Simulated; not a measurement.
# VNi3N, a composed functional: a self-consistent calculation at fixed positions

Program: an electronic-structure code (development build), plane waves with its own PAW datasets. The cell is a known structure type with other elements put in, at an estimated volume. It was generated, and needn't be a real material.

## Input

Lengths are in Å, energies in eV and positions fractional. Keys for the starting density, mixing and convergence are left out.

```yaml
crystal:
  lattice:
    - [3.6434, 0.0, 0.0]
    - [0.0, 3.6434, 0.0]
    - [0.0, 0.0, 3.6434]
  atoms:
    - { symbol: V, position: [0.0, 0.0, 0.0], spin: 2.0 }
    - { symbol: Ni, position: [0.0, 0.5, 0.5], spin: 2.0 }
    - { symbol: Ni, position: [0.5, 0.0, 0.5], spin: 2.0 }
    - { symbol: Ni, position: [0.5, 0.5, 0.0], spin: 2.0 }
    - { symbol: "N", position: [0.5, 0.5, 0.5] }
kpoints:
  mp_grid: { grid: [5, 5, 5], shift: [0, 0, 0] }
magnetization:
  spin_polarized: true
scf:
  occupations: { method: fermi_dirac, width: 0.0533 }
hamiltonian:
  pseudopotentials: { kind: paw }
  xc: { preset: r2scan0, exx: 0.266 }
basis:
  ecutwfc: 500
```

## Result

- Free energy: -20826.0675 eV per cell, -4165.2135 eV per atom (its zero depends on the PAW datasets)
- Energy extrapolated to zero smearing: -20826.0672 eV per cell
- Valence electrons: 72
- k-points at the start of the run: 10
- Spin: collinear
- Total spin moment of the cell: about 4.0 μB

Electrons near each atom are the smooth valence density's integral over a sphere (radii in Å: V 1.40, Ni 1.38, N 1.02). The spheres may overlap, only waves up to 11 Å⁻¹ are summed, and the values aren't ionic charges. The spin moments are the program's own, from other spheres that don't overlap.

| Atom | Electrons | Spin moment, μB |
|---|---|---|
| V 1 | 12.38 | 2.39 |
| Ni 2 | 18.87 | -0.27 |
| Ni 3 | 18.81 | 0.63 |
| Ni 4 | 18.81 | 0.63 |
| N 5 | 5.46 | 0.17 |

Long-wave Fourier components of the smooth valence density, as its integral over the cell times exp(-iG·r), in electrons:

| h k l | d, Å | Re | Im |
|---|---|---|---|
| 0 0 1 | 3.643 | -9.14 | 0.00 |
| 0 1 0 | 3.643 | -9.14 | 0.00 |
| 1 0 0 | 3.643 | -9.03 | 0.00 |
| 0 1 1 | 2.576 | -2.29 | 0.00 |
| 0 1 -1 | 2.576 | -2.29 | 0.00 |
| 1 0 1 | 2.576 | -2.38 | 0.00 |
| 1 0 -1 | 2.576 | -2.38 | 0.00 |
| 1 1 0 | 2.576 | -2.38 | 0.00 |
| 1 -1 0 | 2.576 | -2.38 | 0.00 |
| 1 1 1 | 2.103 | 36.7 | 0.00 |
| 1 1 -1 | 2.103 | 36.7 | 0.00 |
| 1 -1 1 | 2.103 | 36.7 | 0.00 |
| 1 -1 -1 | 2.103 | 36.7 | 0.00 |
| 0 0 2 | 1.822 | 36.0 | 0.00 |

This state isn't known to be the ground state. A hybrid can settle in a wrong state on a partly filled d or f shell, so these values are doubtful.
